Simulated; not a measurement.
# Zn2Sb2, PBE: a self-consistent calculation at fixed positions

Program: an electronic-structure code (development build), plane waves with its own PAW datasets. The cell is a crystal's, with a point defect. It was generated, and needn't be a real material.

## Input

Lengths are in Å, energies in eV and positions fractional. Keys for the starting density, mixing and convergence are left out.

```yaml
crystal:
  lattice:
    - [4.48632, 0.035836, -0.050921]
    - [-2.212125, 3.854247, 0.017646]
    - [-0.085583, -0.015165, 7.377246]
  atoms:
    - { symbol: Zn, position: [0.330921, 0.660866, 0.623853] }
    - { symbol: Zn, position: [0.657813, 0.338692, 0.370657] }
    - { symbol: Sb, position: [0.343397, 0.674048, 0.261934] }
    - { symbol: Sb, position: [0.674553, 0.333743, 0.739988] }
kpoints:
  mp_grid: { grid: [5, 5, 3], shift: [0.0, 0.0, 0.5] }
magnetization:
  spin_polarized: false
scf:
  occupations: { method: fermi_dirac }
  lower_state_search: "off"
hamiltonian:
  pseudopotentials: { kind: paw }
  xc: pbe
basis:
  ecutwfc: 420
```

## Result

- Free energy: -19606.1444 eV per cell, -4901.5361 eV per atom (its zero depends on the PAW datasets)
- Energy extrapolated to zero smearing: -19606.0915 eV per cell
- Valence electrons: 54
- k-points at the start of the run: 38
- Spin: not polarised

Electrons near each atom are the smooth valence density's integral over a sphere (radii in Å: Zn 1.40, Sb 1.40). The spheres may overlap, only waves up to 11 Å⁻¹ are summed, and the values aren't ionic charges.

| Atom | Electrons |
|---|---|
| Zn 1 | 11.23 |
| Zn 2 | 11.23 |
| Sb 3 | 13.09 |
| Sb 4 | 13.05 |

Long-wave Fourier components of the smooth valence density, as its integral over the cell times exp(-iG·r), in electrons:

| h k l | d, Å | Re | Im |
|---|---|---|---|
| 0 0 1 | 7.376 | -17.4 | -0.26 |
| 1 0 0 | 3.908 | -20.6 | 0.25 |
| 0 1 0 | 3.872 | -20.2 | 0.24 |
| 1 -1 0 | 3.854 | -19.4 | 0.06 |
| 0 0 2 | 3.688 | -20.7 | 0.23 |
| 1 0 -1 | 3.485 | 13.2 | -0.98 |
| 1 -1 -1 | 3.441 | 1.07 | 0.70 |
| 0 1 -1 | 3.433 | 1.10 | 0.02 |
| 0 1 1 | 3.423 | 13.6 | -0.62 |
| 1 0 1 | 3.422 | 1.37 | 1.93 |
| 1 -1 1 | 3.392 | 11.6 | -0.95 |
| 1 0 -2 | 2.712 | 19.9 | -0.24 |
| 1 -1 -2 | 2.689 | -3.81 | -0.20 |
| 0 1 -2 | 2.675 | -3.54 | 0.32 |

This state isn't known to be the ground state.
